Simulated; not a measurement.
# Ho2Au4, r2SCAN +U: a self-consistent calculation at fixed positions

Program: an electronic-structure code (development build), plane waves with its own PAW datasets. The cell is strained, with displaced atoms. It was generated, and needn't be a real material.

## Input

Lengths are in Å, energies in eV and positions fractional. Keys for the starting density, mixing and convergence are left out.

```yaml
crystal:
  lattice:
    - [-1.825581, 5.468403, 4.539294]
    - [3.728126, 0.035805, -0.012523]
    - [1.897192, 1.916834, -4.625854]
  atoms:
    - { symbol: Ho, position: [0.979943, 0.989553, 0.000298], spin: 4.0 }
    - { symbol: Ho, position: [0.52943, 0.007851, 0.512323], spin: 4.0 }
    - { symbol: Au, position: [0.18948, 0.330222, 0.516492], spin: 0.0 }
    - { symbol: Au, position: [0.672766, 0.400965, 0.963552], spin: 0.0 }
    - { symbol: Au, position: [0.290147, 0.609758, 0.038782], spin: 0.0 }
    - { symbol: Au, position: [0.858063, 0.662898, 0.564329], spin: 0.0 }
kpoints:
  mp_grid: { grid: [3, 5, 4], shift: [0.5, 0.0, 0.0] }
magnetization:
  spin_polarized: true
scf:
  occupations: { method: fermi_dirac }
  lower_state_search: full
hamiltonian:
  pseudopotentials: { kind: paw }
  xc: r2scan
  hubbard:
    projectors: all-electron-ortho-atomic
    sites: [{ species: Ho, l: f, u_eff: 5.81 }]
basis:
  ecutwfc: 500
```

## Result

- Free energy: -75321.9592 eV per cell, -12553.6599 eV per atom (its zero depends on the PAW datasets)
- Energy extrapolated to zero smearing: -75321.9313 eV per cell
- Valence electrons: 118
- k-points at the start of the run: 31
- Spin: collinear
- Total spin moment of the cell: about 0.0 μB

Electrons near each atom are the smooth valence density's integral over a sphere (radii in Å: Ho 1.40, Au 1.40). The spheres may overlap, only waves up to 11 Å⁻¹ are summed, and the values aren't ionic charges. The spin moments are the program's own, from other spheres that don't overlap.

| Atom | Electrons | Spin moment, μB |
|---|---|---|
| Ho 1 | 18.90 | -4.04 |
| Ho 2 | 18.78 | 4.04 |
| Au 3 | 17.89 | 0.00 |
| Au 4 | 18.01 | 0.00 |
| Au 5 | 17.93 | 0.00 |
| Au 6 | 18.01 | 0.00 |

Long-wave Fourier components of the smooth valence density, as its integral over the cell times exp(-iG·r), in electrons:

| h k l | d, Å | Re | Im |
|---|---|---|---|
| 1 0 0 | 6.797 | 5.06 | 1.78 |
| 0 0 1 | 4.770 | 0.54 | 8.79 |
| 1 0 -1 | 4.597 | 18.0 | -1.34 |
| 1 -1 -1 | 3.462 | 0.03 | -3.38 |
| 1 0 1 | 3.453 | -1.43 | 2.89 |
| 0 1 0 | 3.447 | -4.82 | 0.65 |
| 2 0 0 | 3.399 | -3.40 | -2.32 |
| 0 1 1 | 3.308 | -6.77 | 1.28 |
| 2 0 -1 | 3.262 | -5.77 | 1.64 |
| 1 -1 0 | 3.253 | 5.35 | -0.37 |
| 1 1 0 | 2.922 | -3.12 | 10.0 |
| 2 -1 -1 | 2.901 | -0.69 | 13.2 |
| 1 1 1 | 2.648 | 62.1 | -7.58 |
| 2 -1 0 | 2.598 | 61.8 | -2.58 |

This state isn't known to be the ground state. An open f shell has many self-consistent states, and a run often ends in a higher one.
